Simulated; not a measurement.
# Ce2Si2O7, PBE: a self-consistent calculation at fixed positions

Program: an electronic-structure code (development build), plane waves with its own PAW datasets. The cell is a crystal's, with a point defect. It was generated, and needn't be a real material.

## Input

Lengths are in Å, energies in eV and positions fractional. Keys for the starting density, mixing and convergence are left out.

```yaml
crystal:
  lattice:
    - [-3.473691, 3.508591, 3.113104]
    - [3.444627, -3.510931, 3.083097]
    - [3.441746, 3.478986, -3.115732]
  atoms:
    - { symbol: Ce, position: [0.874038, 0.119212, 0.750836] }
    - { symbol: Ce, position: [0.131487, 0.877278, 0.2582] }
    - { symbol: Si, position: [0.374693, 0.63306, 0.747416] }
    - { symbol: Si, position: [0.633273, 0.374455, 0.248963] }
    - { symbol: O, position: [0.206538, 0.638601, 0.936095] }
    - { symbol: O, position: [0.624486, 0.199984, 0.425915] }
    - { symbol: O, position: [0.20369, 0.270215, 0.573432] }
    - { symbol: O, position: [0.741626, 0.805788, 0.934294] }
    - { symbol: O, position: [0.803873, 0.723145, 0.434485] }
    - { symbol: O, position: [0.358964, 0.793601, 0.567276] }
    - { symbol: O, position: [0.801556, 0.37419, 0.078763] }
kpoints:
  mp_grid: { grid: [4, 4, 4], shift: [0.0, 0.5, 0.5] }
magnetization:
  spin_polarized: false
scf:
  occupations: { method: cold, width: 0.0402 }
  lower_state_search: "off"
hamiltonian:
  pseudopotentials: { kind: paw }
  xc: pbe
basis:
  ecutwfc: 420
```

## Result

- Free energy: -18409.0124 eV per cell, -1673.5466 eV per atom (its zero depends on the PAW datasets)
- Energy extrapolated to zero smearing: -18409.0124 eV per cell
- Valence electrons: 74
- k-points at the start of the run: 32
- Spin: not polarised

Electrons near each atom are the smooth valence density's integral over a sphere (radii in Å: Ce 1.40, Si 1.40, O 0.95). The spheres may overlap, only waves up to 11 Å⁻¹ are summed, and the values aren't ionic charges.

| Atom | Electrons |
|---|---|
| Ce 1 | 9.39 |
| Ce 2 | 9.50 |
| Si 3 | 6.67 |
| Si 4 | 6.42 |
| O 5 | 5.82 |
| O 6 | 5.82 |
| O 7 | 5.82 |
| O 8 | 5.79 |
| O 9 | 5.86 |
| O 10 | 5.88 |
| O 11 | 5.88 |

Long-wave Fourier components of the smooth valence density, as its integral over the cell times exp(-iG·r), in electrons:

| h k l | d, Å | Re | Im |
|---|---|---|---|
| 1 -1 0 | 4.927 | -5.11 | 1.14 |
| 0 0 1 | 4.882 | -5.25 | 1.69 |
| 0 1 -1 | 4.638 | -8.47 | 3.18 |
| 1 0 0 | 4.634 | 6.52 | 4.73 |
| 1 0 -1 | 4.628 | 3.75 | 5.24 |
| 0 1 0 | 4.584 | 4.20 | 5.49 |
| 1 -1 1 | 3.494 | -24.1 | 5.42 |
| 1 -1 -1 | 3.443 | 16.2 | -0.25 |
| 1 1 -1 | 3.098 | 4.27 | 2.71 |
| 2 -1 0 | 2.796 | 8.58 | 4.42 |
| 1 -2 1 | 2.788 | 1.74 | -1.55 |
| 2 -1 -1 | 2.781 | -4.57 | 4.30 |
| 0 1 -2 | 2.781 | 1.72 | 1.81 |
| 1 0 1 | 2.770 | 7.98 | 4.26 |

This state isn't known to be the ground state.
